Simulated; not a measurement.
# BaCl2, a composed functional: a self-consistent calculation at fixed positions

Program: an electronic-structure code (development build), plane waves with its own PAW datasets. The cell is strained, with displaced atoms. It was generated, and needn't be a real material.

## Input

Lengths are in Å, energies in eV and positions fractional. Keys for the starting density, mixing and convergence are left out.

```yaml
crystal:
  lattice:
    - [-0.037445, 3.626214, 3.630439]
    - [3.612009, -0.021021, 3.614015]
    - [3.610957, 3.608739, -0.019969]
  atoms:
    - { symbol: Ba, position: [0.983253, 0.032524, 0.003655] }
    - { symbol: Cl, position: [0.23502, 0.234719, 0.315683] }
    - { symbol: Cl, position: [0.701235, 0.860332, 0.655619] }
kpoints:
  mp_grid: { grid: [3, 3, 3], shift: [0, 0, 0] }
magnetization:
  spin_polarized: false
scf:
  occupations: { method: fermi_dirac }
hamiltonian:
  pseudopotentials: { kind: paw }
  xc:
    exchange: pbe
    correlation: pbe
    exx: { coeff: 0.44, omega: 0.294 }
basis:
  ecutwfc: 420
```

## Result

The hybrid ran on the mesh above. Its free energy and density were then corrected to a 4×4×4 mesh, by adding the change that a PBE run showed between the two meshes.

- Free energy: -8126.8669 eV per cell, -2708.9556 eV per atom (its zero depends on the PAW datasets)
- Valence electrons: 24
- k-points at the start of the run: 14
- Spin: not polarised

Electrons near each atom are the smooth valence density's integral over a sphere (radii in Å: Ba 1.40, Cl 1.28). The spheres may overlap, only waves up to 11 Å⁻¹ are summed, and the values aren't ionic charges.

| Atom | Electrons |
|---|---|
| Ba 1 | 7.35 |
| Cl 2 | 6.31 |
| Cl 3 | 6.32 |

Long-wave Fourier components of the smooth valence density, as the integral over the cell of the density times exp(-iG·r), in electrons:

| h k l | d, Å | Re | Im |
|---|---|---|---|
| 1 0 0 | 4.219 | 4.40 | 0.36 |
| 0 1 0 | 4.194 | 9.07 | -2.26 |
| 0 0 1 | 4.192 | 0.53 | -0.56 |
| 1 1 1 | 4.162 | 7.51 | -0.67 |
| 1 1 0 | 3.632 | -4.01 | 0.39 |
| 0 1 1 | 3.630 | -4.27 | 0.81 |
| 1 0 1 | 3.628 | -2.52 | -1.76 |
| 1 0 -1 | 2.580 | 7.49 | 0.86 |
| 1 -1 0 | 2.580 | 6.67 | 3.09 |
| 0 1 -1 | 2.568 | 5.61 | -1.76 |
| 2 1 1 | 2.565 | 7.57 | 0.95 |
| 1 2 1 | 2.555 | 7.41 | -2.40 |
| 1 1 2 | 2.553 | 6.46 | 0.00 |
| 1 -1 -1 | 2.201 | 1.39 | 0.47 |

This state isn't known to be the ground state.
